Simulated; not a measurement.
# Ir2LuGe2, r2SCAN: a self-consistent calculation at fixed positions

Program: an electronic-structure code (development build), plane waves with its own PAW datasets. The cell is a known structure type with other elements put in, then strained and with its atoms displaced. It was generated, and needn't be a real material.

## Input

Lengths are in Å, energies in eV and positions fractional. Keys for the starting density, mixing and convergence are left out.

```yaml
crystal:
  lattice:
    - [-0.031527, 4.218463, 0.009729]
    - [4.245535, -0.031527, 0.03655]
    - [2.064536, 2.082164, -4.900882]
  atoms:
    - { symbol: Ir, position: [0.773101, 0.297921, 0.493388] }
    - { symbol: Ir, position: [0.192646, 0.711007, 0.5024] }
    - { symbol: Lu, position: [0.98795, 0.990386, 0.008459] }
    - { symbol: Ge, position: [0.426336, 0.365347, 0.253302] }
    - { symbol: Ge, position: [0.59813, 0.641468, 0.755918] }
kpoints:
  mp_grid: { grid: [5, 5, 4], shift: [0.5, 0.0, 0.5] }
magnetization:
  spin_polarized: false
scf:
  occupations: { method: fermi_dirac }
  lower_state_search: "off"
hamiltonian:
  pseudopotentials: { kind: paw }
  xc: r2scan
basis:
  ecutwfc: 500
```

## Result

- Free energy: -47249.4559 eV per cell, -9449.8912 eV per atom (its zero depends on the PAW datasets)
- Energy extrapolated to zero smearing: -47249.4114 eV per cell
- Valence electrons: 87
- k-points at the start of the run: 50
- Spin: not polarised

Electrons near each atom are the smooth valence density's integral over a sphere (radii in Å: Ir 1.40, Lu 1.40, Ge 1.40). The spheres may overlap, only waves up to 11 Å⁻¹ are summed, and the values aren't ionic charges.

| Atom | Electrons |
|---|---|
| Ir 1 | 16.34 |
| Ir 2 | 16.31 |
| Lu 3 | 22.74 |
| Ge 4 | 13.62 |
| Ge 5 | 13.55 |

Long-wave Fourier components of the smooth valence density, as its integral over the cell times exp(-iG·r), in electrons:

| h k l | d, Å | Re | Im |
|---|---|---|---|
| 0 0 1 | 4.923 | -6.31 | -1.51 |
| 0 1 0 | 3.923 | -1.46 | 1.69 |
| 1 0 0 | 3.884 | 6.74 | 3.59 |
| 0 1 1 | 3.874 | 8.56 | 0.90 |
| 1 0 1 | 3.871 | 2.63 | 0.97 |
| 1 -1 0 | 3.015 | 15.6 | -3.53 |
| 1 1 1 | 2.970 | 18.5 | -2.66 |
| 0 1 -1 | 2.619 | 34.2 | 1.68 |
| 1 0 -1 | 2.596 | 19.7 | 1.13 |
| 1 0 2 | 2.584 | 33.6 | -2.05 |
| 1 -1 1 | 2.581 | 26.6 | 2.42 |
| 0 1 2 | 2.575 | 23.0 | -1.60 |
| 1 -1 -1 | 2.561 | 37.8 | 2.98 |
| 1 1 0 | 2.561 | 32.6 | 3.00 |

This state isn't known to be the ground state.
